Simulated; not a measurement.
# Yb4Pt8Si4, a composed functional: a self-consistent calculation at fixed positions

Program: an electronic-structure code (development build), plane waves with its own PAW datasets. The cell is strained, with displaced atoms. It was generated, and needn't be a real material.

## Input

Lengths are in Å, energies in eV and positions fractional. Keys for the starting density, mixing and convergence are left out.

```yaml
crystal:
  lattice:
    - [7.246427, 0.062879, -0.033912]
    - [0.060525, 7.032556, 0.037532]
    - [-0.025536, 0.029362, 5.356167]
  atoms:
    - { symbol: Yb, position: [0.044578, 0.245136, 0.610561] }
    - { symbol: Yb, position: [0.459425, 0.763956, 0.134302] }
    - { symbol: Yb, position: [0.54003, 0.25936, 0.870055] }
    - { symbol: Yb, position: [0.972955, 0.758422, 0.409277] }
    - { symbol: Pt, position: [0.207496, 0.040928, 0.051916] }
    - { symbol: Pt, position: [0.328504, 0.010065, 0.544999] }
    - { symbol: Pt, position: [0.687402, 0.472287, 0.400387] }
    - { symbol: Pt, position: [0.79369, 0.567063, 0.899545] }
    - { symbol: Pt, position: [0.805227, 0.975691, 0.943546] }
    - { symbol: Pt, position: [0.655307, 0.071996, 0.394775] }
    - { symbol: Pt, position: [0.292903, 0.517457, 0.607685] }
    - { symbol: Pt, position: [0.158301, 0.440762, 0.08306] }
    - { symbol: Si, position: [0.391829, 0.251048, 0.409075] }
    - { symbol: Si, position: [0.10199, 0.727634, 0.806173] }
    - { symbol: Si, position: [0.871573, 0.272204, 0.150728] }
    - { symbol: Si, position: [0.624181, 0.756472, 0.642029] }
kpoints:
  mp_grid: { grid: [3, 3, 4], shift: [0.5, 0.5, 0.5] }
magnetization:
  spin_polarized: false
scf:
  occupations: { method: fermi_dirac }
  lower_state_search: "off"
hamiltonian:
  pseudopotentials: { kind: paw }
  xc:
    exchange: { pbe: { weight: 1.0, kappa: 1.15, mu: 0.2497 } }
    correlation: lda
basis:
  ecutwfc: 420
```

## Result

- Free energy: -159710.2173 eV per cell, -9981.8886 eV per atom (its zero depends on the PAW datasets)
- Energy extrapolated to zero smearing: -159709.9414 eV per cell
- Valence electrons: 256
- k-points at the start of the run: 18
- Spin: not polarised

Electrons near each atom are the smooth valence density's integral over a sphere (radii in Å: Yb 1.40, Pt 1.40, Si 1.40). The spheres may overlap, only waves up to 11 Å⁻¹ are summed, and the values aren't ionic charges.

| Atom | Electrons |
|---|---|
| Yb 1 | 22.33 |
| Yb 2 | 22.21 |
| Yb 3 | 22.30 |
| Yb 4 | 22.32 |
| Pt 5 | 17.11 |
| Pt 6 | 17.67 |
| Pt 7 | 17.27 |
| Pt 8 | 17.31 |
| Pt 9 | 17.17 |
| Pt 10 | 17.39 |
| Pt 11 | 17.40 |
| Pt 12 | 17.17 |
| Si 13 | 5.44 |
| Si 14 | 3.92 |
| Si 15 | 3.99 |
| Si 16 | 3.89 |

Long-wave Fourier components of the smooth valence density, as its integral over the cell times exp(-iG·r), in electrons:

| h k l | d, Å | Re | Im |
|---|---|---|---|
| 1 0 0 | 7.245 | -4.07 | -1.70 |
| 0 1 0 | 7.031 | 2.18 | -10.2 |
| 0 0 1 | 5.356 | -3.54 | 0.06 |
| 1 1 0 | 5.090 | -13.7 | 0.67 |
| 1 -1 0 | 5.003 | -0.28 | -7.64 |
| 1 0 -1 | 4.327 | -17.3 | 0.31 |
| 1 0 1 | 4.287 | -12.4 | 9.86 |
| 0 1 1 | 4.283 | 33.1 | -3.89 |
| 0 1 -1 | 4.238 | -29.7 | 10.6 |
| 1 1 1 | 3.692 | -8.62 | -5.46 |
| 1 1 -1 | 3.688 | 7.29 | -3.30 |
| 1 -1 -1 | 3.682 | 0.24 | -2.81 |
| 1 -1 1 | 3.630 | 7.59 | 19.5 |
| 2 0 0 | 3.623 | -3.19 | -10.6 |

This state isn't known to be the ground state.
